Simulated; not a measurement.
# CrO2H, a composed functional: a self-consistent calculation at fixed positions

Program: an electronic-structure code (development build), plane waves with its own PAW datasets. The cell matches entry 9012133 of the Crystallography Open Database, at 1.037 times its volume per atom.

## Input

Lengths are in Å, energies in eV and positions fractional. Keys for the starting density, mixing and convergence are left out.

```yaml
crystal:
  lattice:
    - [1.51070888, 0.87221296, 4.54814976]
    - [-1.51070888, 0.87221296, 4.54814976]
    - [0.0, -1.74441579, 4.54814976]
  atoms:
    - { symbol: Cr, position: [0.0, 0.0, 0.0], spin: 3.0 }
    - { symbol: O, position: [0.6, 0.6, 0.6] }
    - { symbol: O, position: [0.4091, 0.4091, 0.4091] }
    - { symbol: H, position: [0.4868, 0.4868, 0.4868] }
kpoints:
  mp_grid: { grid: [4, 4, 4], shift: [0, 0, 0] }
magnetization:
  spin_polarized: true
scf:
  occupations: { method: gaussian, width: 0.049 }
hamiltonian:
  pseudopotentials: { kind: paw }
  xc: { preset: r2scan0, exx: 0.311 }
basis:
  ecutwfc: 500
```

## Result

The hybrid ran on the mesh above. Its free energy and density were then corrected to a 7×7×7 mesh, by adding the change that an r2SCAN run showed between the two meshes.

- Free energy: -4535.8348 eV per cell, -1133.9587 eV per atom (its zero depends on the PAW datasets)
- Valence electrons: 27
- k-points at the start of the run: 13
- Spin: collinear
- Total spin moment of the cell: about 3.0 μB

Electrons near each atom are the smooth valence density's integral over a sphere (radii in Å: Cr 1.40, O 0.95, H 0.66). The spheres may overlap, only waves up to 11 Å⁻¹ are summed, and the values aren't ionic charges. The spin moments are the program's own, from other spheres that don't overlap.

| Atom | Electrons | Spin moment, μB |
|---|---|---|
| Cr 1 | 13.94 | 2.49 |
| O 2 | 5.84 | 0.01 |
| O 3 | 5.94 | 0.00 |
| H 4 | 0.85 | 0.01 |

Long-wave Fourier components of the smooth valence density, as the integral over the cell of the density times exp(-iG·r), in electrons:

| h k l | d, Å | Re | Im |
|---|---|---|---|
| 1 1 1 | 4.548 | 13.0 | -0.34 |
| 0 0 1 | 2.570 | 1.18 | 0.18 |
| 0 1 0 | 2.570 | 1.18 | 0.18 |
| 1 0 0 | 2.570 | 1.18 | 0.18 |
| 0 1 1 | 2.443 | 11.2 | -0.12 |
| 1 0 1 | 2.443 | 11.2 | -0.12 |
| 1 1 0 | 2.443 | 11.2 | -0.12 |
| 2 2 2 | 2.274 | 1.44 | 1.26 |
| 1 1 2 | 2.076 | 2.47 | 0.68 |
| 1 2 1 | 2.076 | 2.47 | 0.68 |
| 2 1 1 | 2.076 | 2.47 | 0.68 |
| 1 2 2 | 1.889 | 11.5 | -0.94 |
| 2 1 2 | 1.889 | 11.5 | -0.94 |
| 2 2 1 | 1.889 | 11.5 | -0.94 |

This state isn't known to be the ground state. The atoms' spin moments are those before the correction to the finer mesh. A hybrid can settle in a wrong state on a partly filled d or f shell, so these values are doubtful.
